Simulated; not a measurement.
# Br6S2Ir, a composed functional: a self-consistent calculation at fixed positions

Program: an electronic-structure code (development build), plane waves with its own PAW datasets. The cell is a known structure type with other elements put in, then strained and with its atoms displaced. It was generated, and needn't be a real material.

## Input

Lengths are in Å, energies in eV and positions fractional. Keys for the starting density, mixing and convergence are left out.

```yaml
crystal:
  lattice:
    - [4.519537, -0.044853, 0.013975]
    - [-0.617919, 7.063243, -0.006263]
    - [-1.160214, -2.16745, 8.093167]
  atoms:
    - { symbol: Br, position: [0.423795, 0.022615, 0.275981] }
    - { symbol: Br, position: [0.571979, 0.985763, 0.729749] }
    - { symbol: Br, position: [0.198426, 0.296673, 0.046506] }
    - { symbol: Br, position: [0.801399, 0.69905, 0.943504] }
    - { symbol: S, position: [0.16219, 0.253632, 0.261118] }
    - { symbol: S, position: [0.807006, 0.737575, 0.720744] }
    - { symbol: Ir, position: [0.504922, 0.508942, 0.495258] }
    - { symbol: Br, position: [0.187213, 0.357137, 0.658416] }
    - { symbol: Br, position: [0.886912, 0.644209, 0.350499] }
kpoints:
  mp_grid: { grid: [3, 2, 1], shift: [0, 0, 0] }
magnetization:
  spin_polarized: false
scf:
  occupations: { method: gaussian, width: 0.2961 }
hamiltonian:
  pseudopotentials: { kind: paw }
  xc:
    exchange: pbe
    correlation: pbe
    exx: { coeff: 0.443, omega: 0.285 }
basis:
  ecutwfc: 420
```

## Result

The hybrid ran on the mesh above. Its free energy and density were then corrected to a 4×3×3 mesh, by adding the change that a PBE run showed between the two meshes.

- Free energy: -30460.8578 eV per cell, -3384.5398 eV per atom (its zero depends on the PAW datasets)
- Valence electrons: 71
- k-points at the start of the run: 4
- Spin: not polarised

Electrons near each atom are the smooth valence density's integral over a sphere (radii in Å: Br 1.40, S 1.32, Ir 1.40). The spheres may overlap, only waves up to 11 Å⁻¹ are summed, and the values aren't ionic charges.

| Atom | Electrons |
|---|---|
| Br 1 | 6.18 |
| Br 2 | 6.18 |
| Br 3 | 6.43 |
| Br 4 | 6.37 |
| S 5 | 5.76 |
| S 6 | 5.79 |
| Ir 7 | 15.83 |
| Br 8 | 6.13 |
| Br 9 | 6.10 |

Long-wave Fourier components of the smooth valence density, as its integral over the cell times exp(-iG·r), in electrons:

| h k l | d, Å | Re | Im |
|---|---|---|---|
| 0 0 1 | 8.095 | -14.2 | 0.09 |
| 0 1 0 | 6.813 | -14.8 | 0.51 |
| 0 1 -1 | 6.046 | 20.6 | -1.59 |
| 0 1 1 | 4.650 | 6.91 | -1.48 |
| 1 0 0 | 4.440 | -9.59 | -0.66 |
| 1 0 -1 | 4.187 | 20.3 | 1.28 |
| 0 0 2 | 4.048 | 1.15 | 0.76 |
| 1 -1 0 | 3.972 | 20.3 | -0.14 |
| 0 1 -2 | 3.962 | -10.9 | 1.75 |
| 1 0 1 | 3.653 | 5.65 | -1.58 |
| 1 1 -1 | 3.580 | -7.19 | 0.76 |
| 1 -1 1 | 3.577 | -12.2 | 1.54 |
| 1 -1 -1 | 3.555 | -1.51 | -0.82 |
| 1 1 0 | 3.510 | -14.9 | 0.00 |

This state isn't known to be the ground state.
